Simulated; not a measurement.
# Nd4Fe2ZnIn4, r2SCAN: a self-consistent calculation at fixed positions

Program: an electronic-structure code (development build), plane waves with its own PAW datasets. The cell is a known structure type with other elements put in, at an estimated volume. It was generated, and needn't be a real material.

## Input

Lengths are in Å, energies in eV and positions fractional. Keys for the starting density, mixing and convergence are left out.

```yaml
crystal:
  lattice:
    - [0.0, 4.5005, 0.0]
    - [8.319482, -2.25025, 0.0]
    - [2.206291, 0.0, -7.187288]
  atoms:
    - { symbol: Nd, position: [0.34754, 0.69508, 0.93785] }
    - { symbol: Nd, position: [0.65246, 0.30492, 0.06215] }
    - { symbol: Nd, position: [0.58823, 0.17646, 0.62154] }
    - { symbol: Nd, position: [0.41177, 0.82354, 0.37846] }
    - { symbol: Fe, position: [0.21763, 0.43526, 0.37238] }
    - { symbol: Fe, position: [0.78237, 0.56474, 0.62762] }
    - { symbol: Zn, position: [0.0, 0.0, 0.0] }
    - { symbol: In, position: [0.0659, 0.1318, 0.34579] }
    - { symbol: In, position: [0.9341, 0.8682, 0.65421] }
    - { symbol: In, position: [0.20913, 0.41826, 0.72435] }
    - { symbol: In, position: [0.79087, 0.58174, 0.27565] }
kpoints:
  mp_grid: { grid: [4, 3, 3], shift: [0.5, 0.5, 0.5] }
magnetization:
  spin_polarized: false
scf:
  occupations: { method: fermi_dirac }
  lower_state_search: standard
hamiltonian:
  pseudopotentials: { kind: paw }
  xc: r2scan
basis:
  ecutwfc: 500
```

## Result

- Free energy: -64114.6202 eV per cell, -5828.6018 eV per atom (its zero depends on the PAW datasets)
- Energy extrapolated to zero smearing: -64113.8230 eV per cell
- Valence electrons: 152
- k-points at the start of the run: 18
- Spin: not polarised

Electrons near each atom are the smooth valence density's integral over a sphere (radii in Å: Nd 1.40, Fe 1.40, Zn 1.40, In 1.40). The spheres may overlap, only waves up to 11 Å⁻¹ are summed, and the values aren't ionic charges.

| Atom | Electrons |
|---|---|
| Nd 1 | 11.47 |
| Nd 2 | 11.47 |
| Nd 3 | 11.48 |
| Nd 4 | 11.48 |
| Fe 5 | 15.59 |
| Fe 6 | 15.59 |
| Zn 7 | 10.99 |
| In 8 | 11.74 |
| In 9 | 11.74 |
| In 10 | 11.73 |
| In 11 | 11.73 |

Long-wave Fourier components of the smooth valence density, as its integral over the cell times exp(-iG·r), in electrons:

| h k l | d, Å | Re | Im |
|---|---|---|---|
| 0 1 0 | 7.953 | -18.7 | 0.00 |
| 0 0 1 | 7.187 | -21.9 | 0.00 |
| 0 1 1 | 6.337 | 4.52 | 0.00 |
| 0 1 -1 | 4.691 | 15.8 | 0.00 |
| 1 0 0 | 4.330 | 11.8 | 0.00 |
| 1 -1 0 | 4.330 | 11.8 | 0.00 |
| 0 2 1 | 4.014 | -12.0 | 0.00 |
| 0 2 0 | 3.977 | 11.8 | 0.00 |
| 1 0 1 | 3.848 | -10.7 | 0.00 |
| 1 -1 -1 | 3.848 | -10.7 | 0.00 |
| 0 1 2 | 3.709 | 11.3 | 0.00 |
| 0 0 2 | 3.594 | -2.56 | 0.00 |
| 1 0 -1 | 3.585 | 4.99 | 0.00 |
| 1 -1 1 | 3.585 | 4.99 | 0.00 |

This state isn't known to be the ground state.
